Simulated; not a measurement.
# Co2Si6V2, a composed functional: a self-consistent calculation at fixed positions

Program: an electronic-structure code (development build), plane waves with its own PAW datasets. The cell is a known structure type with other elements put in, then strained and with its atoms displaced. It was generated, and needn't be a real material.

## Input

Lengths are in Å, energies in eV and positions fractional. Keys for the starting density, mixing and convergence are left out.

```yaml
crystal:
  lattice:
    - [3.605273, 0.000357, 0.002343]
    - [1.801606, -10.33644, 0.018565]
    - [-0.002296, 0.005907, -3.504906]
  atoms:
    - { symbol: Co, position: [0.160009, 0.593372, 0.782144] }
    - { symbol: Co, position: [0.787369, 0.410834, 0.248521] }
    - { symbol: Si, position: [0.639803, 0.700272, 0.774006] }
    - { symbol: Si, position: [0.327129, 0.321442, 0.23932] }
    - { symbol: V, position: [0.916273, 0.135292, 0.767013] }
    - { symbol: V, position: [0.100116, 0.858671, 0.261427] }
    - { symbol: Si, position: [0.42989, 0.335213, 0.767428] }
    - { symbol: Si, position: [0.683557, 0.629884, 0.290857] }
    - { symbol: Si, position: [0.546362, 0.954093, 0.740641] }
    - { symbol: Si, position: [0.438218, 0.058196, 0.245984] }
kpoints:
  mp_grid: { grid: [5, 2, 5], shift: [0.0, 0.0, 0.5] }
magnetization:
  spin_polarized: false
scf:
  occupations: { method: fermi_dirac }
  lower_state_search: "off"
hamiltonian:
  pseudopotentials: { kind: paw }
  xc: { exchange: rpw86, correlation: pbe }
basis:
  ecutwfc: 420
```

## Result

- Free energy: -20045.9520 eV per cell, -2004.5952 eV per atom (its zero depends on the PAW datasets)
- Energy extrapolated to zero smearing: -20045.8019 eV per cell
- Valence electrons: 84
- k-points at the start of the run: 26
- Spin: not polarised

Electrons near each atom are the smooth valence density's integral over a sphere (radii in Å: Co 1.39, Si 1.40, V 1.40). The spheres may overlap, only waves up to 11 Å⁻¹ are summed, and the values aren't ionic charges.

| Atom | Electrons |
|---|---|
| Co 1 | 17.16 |
| Co 2 | 17.46 |
| Si 3 | 4.95 |
| Si 4 | 5.38 |
| V 5 | 12.22 |
| V 6 | 12.03 |
| Si 7 | 4.76 |
| Si 8 | 4.58 |
| Si 9 | 4.20 |
| Si 10 | 4.17 |

Long-wave Fourier components of the smooth valence density, as its integral over the cell times exp(-iG·r), in electrons:

| h k l | d, Å | Re | Im |
|---|---|---|---|
| 0 1 0 | 10.337 | -11.9 | 0.10 |
| 0 2 0 | 5.168 | 7.86 | -0.59 |
| 1 0 0 | 3.552 | 18.9 | 1.46 |
| 1 1 0 | 3.551 | 16.8 | 0.16 |
| 0 0 1 | 3.505 | 3.27 | -0.28 |
| 0 3 0 | 3.446 | -4.05 | -0.91 |
| 0 1 -1 | 3.323 | -0.03 | -1.34 |
| 0 1 1 | 3.316 | -4.15 | 0.95 |
| 1 -1 0 | 3.195 | -16.2 | -5.04 |
| 1 2 0 | 3.194 | -7.96 | -2.92 |
| 0 2 -1 | 2.905 | -36.1 | -2.67 |
| 0 2 1 | 2.896 | 37.6 | -3.97 |
| 1 -2 0 | 2.718 | 11.1 | 5.90 |
| 1 3 0 | 2.717 | 13.1 | 2.97 |

This state isn't known to be the ground state.
